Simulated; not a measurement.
# Ba2O6MnW, r2SCAN: a self-consistent calculation at fixed positions

Program: an electronic-structure code (development build), plane waves with its own PAW datasets. The cell is a slab in vacuum. It was generated, and needn't be a real material.

## Input

Lengths are in Å, energies in eV and positions fractional. Keys for the starting density, mixing and convergence are left out.

```yaml
crystal:
  lattice:
    - [5.62645, 0.0, 0.0]
    - [0.083009, -5.950976, 0.0]
    - [0.0, 0.0, 19.34331726]
  atoms:
    - { symbol: Ba, position: [0.650894, 0.828694, 0.55419944] }
    - { symbol: Ba, position: [0.14932, 0.364947, 0.56057175] }
    - { symbol: O, position: [0.386122, 0.623551, 0.44599145] }
    - { symbol: O, position: [0.146924, 0.866837, 0.55473867] }
    - { symbol: O, position: [0.886591, 0.109591, 0.45118941] }
    - { symbol: O, position: [0.646651, 0.358412, 0.55329514] }
    - { symbol: O, position: [0.392707, 0.118194, 0.43942825] }
    - { symbol: O, position: [0.893789, 0.621216, 0.44988047] }
    - { symbol: Mn, position: [0.120276, 0.875695, 0.4428959], spin: 4.5 }
    - { symbol: W, position: [0.627808, 0.384703, 0.44340699], spin: 1.0 }
kpoints:
  mp_grid: { grid: [3, 3, 1], shift: [0.5, 0.0, 0.0] }
magnetization:
  spin_polarized: true
scf:
  occupations: { method: gaussian, width: 0.1791 }
hamiltonian:
  pseudopotentials: { kind: paw }
  xc: r2scan
efield:
  axis: 3
  dipole_correction: true
basis:
  ecutwfc: 500
```

## Result

- Free energy: -29645.6799 eV per cell, -2964.5680 eV per atom (its zero depends on the PAW datasets)
- Energy extrapolated to zero smearing: -29645.6586 eV per cell
- Valence electrons: 85
- k-points at the start of the run: 5
- Spin: collinear
- Total spin moment of the cell: about 5.0 μB

Electrons near each atom are the smooth valence density's integral over a sphere (radii in Å: Ba 1.40, O 0.95, Mn 1.40, W 1.40). The spheres may overlap, only waves up to 11 Å⁻¹ are summed, and the values aren't ionic charges. The spin moments are the program's own, from other spheres that don't overlap.

| Atom | Electrons | Spin moment, μB |
|---|---|---|
| Ba 1 | 7.35 | 0.00 |
| Ba 2 | 7.31 | 0.00 |
| O 3 | 5.66 | 0.00 |
| O 4 | 5.56 | 0.07 |
| O 5 | 5.64 | -0.02 |
| O 6 | 5.59 | 0.03 |
| O 7 | 5.58 | -0.05 |
| O 8 | 5.66 | -0.01 |
| Mn 9 | 14.40 | 3.44 |
| W 10 | 12.23 | 0.35 |

Long-wave Fourier components of the smooth valence density, as the integral over the cell of the density times exp(-iG·r), in electrons:

| h k l | d, Å | Re | Im |
|---|---|---|---|
| 0 0 1 | 19.343 | -78.8 | -7.15 |
| 0 0 2 | 9.672 | 61.7 | 13.4 |
| 0 0 3 | 6.448 | -37.8 | -18.1 |
| 0 1 0 | 5.951 | 0.47 | 3.10 |
| 0 1 1 | 5.688 | 0.06 | -4.10 |
| 0 1 -1 | 5.688 | -0.98 | -1.90 |
| 1 0 0 | 5.626 | 2.06 | -1.10 |
| 1 0 1 | 5.402 | -2.46 | 0.75 |
| 1 0 -1 | 5.402 | -1.56 | 0.93 |
| 0 1 2 | 5.068 | -0.66 | 4.69 |
| 0 1 -2 | 5.068 | 1.49 | 0.70 |
| 1 0 2 | 4.863 | 2.78 | 0.29 |
| 1 0 -2 | 4.863 | 0.92 | -0.51 |
| 0 0 4 | 4.836 | 12.2 | 20.4 |

This state isn't known to be the ground state.
